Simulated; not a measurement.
# Ru2HoSi2, PBE: a self-consistent calculation at fixed positions

Program: an electronic-structure code (development build), plane waves with its own PAW datasets. The cell matches entry 1539434 of the Crystallography Open Database, at 0.991 times its volume per atom.

## Input

Lengths are in Å, energies in eV and positions fractional. Keys for the starting density, mixing and convergence are left out.

```yaml
crystal:
  lattice:
    - [-2.05577282, 2.05577282, 4.73864607]
    - [2.05577282, -2.05577282, 4.73864607]
    - [2.05577282, 2.05577282, -4.73864607]
  atoms:
    - { symbol: Ru, position: [0.75, 0.25, 0.5], spin: 2.0 }
    - { symbol: Ru, position: [0.25, 0.75, 0.5], spin: 2.0 }
    - { symbol: Ho, position: [0.0, 0.0, 0.0], spin: 4.0 }
    - { symbol: Si, position: [0.375, 0.375, 0.0] }
    - { symbol: Si, position: [0.625, 0.625, 0.0] }
kpoints:
  mp_grid: { grid: [5, 5, 6], shift: [0.0, 0.0, 0.0] }
magnetization:
  spin_polarized: true
scf:
  occupations: { method: tetrahedron }
hamiltonian:
  pseudopotentials: { kind: paw }
  xc: pbe
basis:
  ecutwfc: 420
```

## Result

- Free energy: -24352.3712 eV per cell, -4870.4742 eV per atom (its zero depends on the PAW datasets)
- Valence electrons: 61
- k-points at the start of the run: 76 (the crystal's symmetry wasn't imposed)
- Spin: collinear
- Total spin moment of the cell: about 3.5 μB

Electrons near each atom are the smooth valence density's integral over a sphere (radii in Å: Ru 1.40, Ho 1.40, Si 1.40). The spheres may overlap, only waves up to 11 Å⁻¹ are summed, and the values aren't ionic charges. The spin moments are the program's own, from other spheres that don't overlap.

| Atom | Electrons | Spin moment, μB |
|---|---|---|
| Ru 1 | 15.52 | -0.02 |
| Ru 2 | 15.52 | -0.02 |
| Ho 3 | 18.87 | 3.68 |
| Si 4 | 4.09 | -0.01 |
| Si 5 | 4.09 | -0.01 |

Long-wave Fourier components of the smooth valence density, as its integral over the cell times exp(-iG·r), in electrons:

| h k l | d, Å | Re | Im |
|---|---|---|---|
| 1 1 -1 | 4.739 | -8.90 | 0.00 |
| 0 1 0 | 3.772 | 12.9 | 0.00 |
| 0 1 -1 | 3.772 | 12.9 | 0.00 |
| 1 0 0 | 3.772 | 12.9 | 0.00 |
| 1 0 -1 | 3.772 | 12.9 | 0.00 |
| 0 0 1 | 2.907 | -3.61 | 0.00 |
| 1 -1 0 | 2.907 | -3.62 | 0.00 |
| 1 2 -2 | 2.505 | 12.5 | 0.00 |
| 1 2 -1 | 2.505 | 12.5 | 0.00 |
| 2 1 -2 | 2.505 | 12.5 | 0.00 |
| 2 1 -1 | 2.505 | 12.5 | 0.00 |
| 0 2 -1 | 2.478 | 27.3 | 0.00 |
| 1 1 0 | 2.478 | 27.3 | 0.00 |
| 1 1 -2 | 2.478 | 27.3 | 0.00 |

This state isn't known to be the ground state. An open f shell has many self-consistent states, and a run often ends in a higher one.
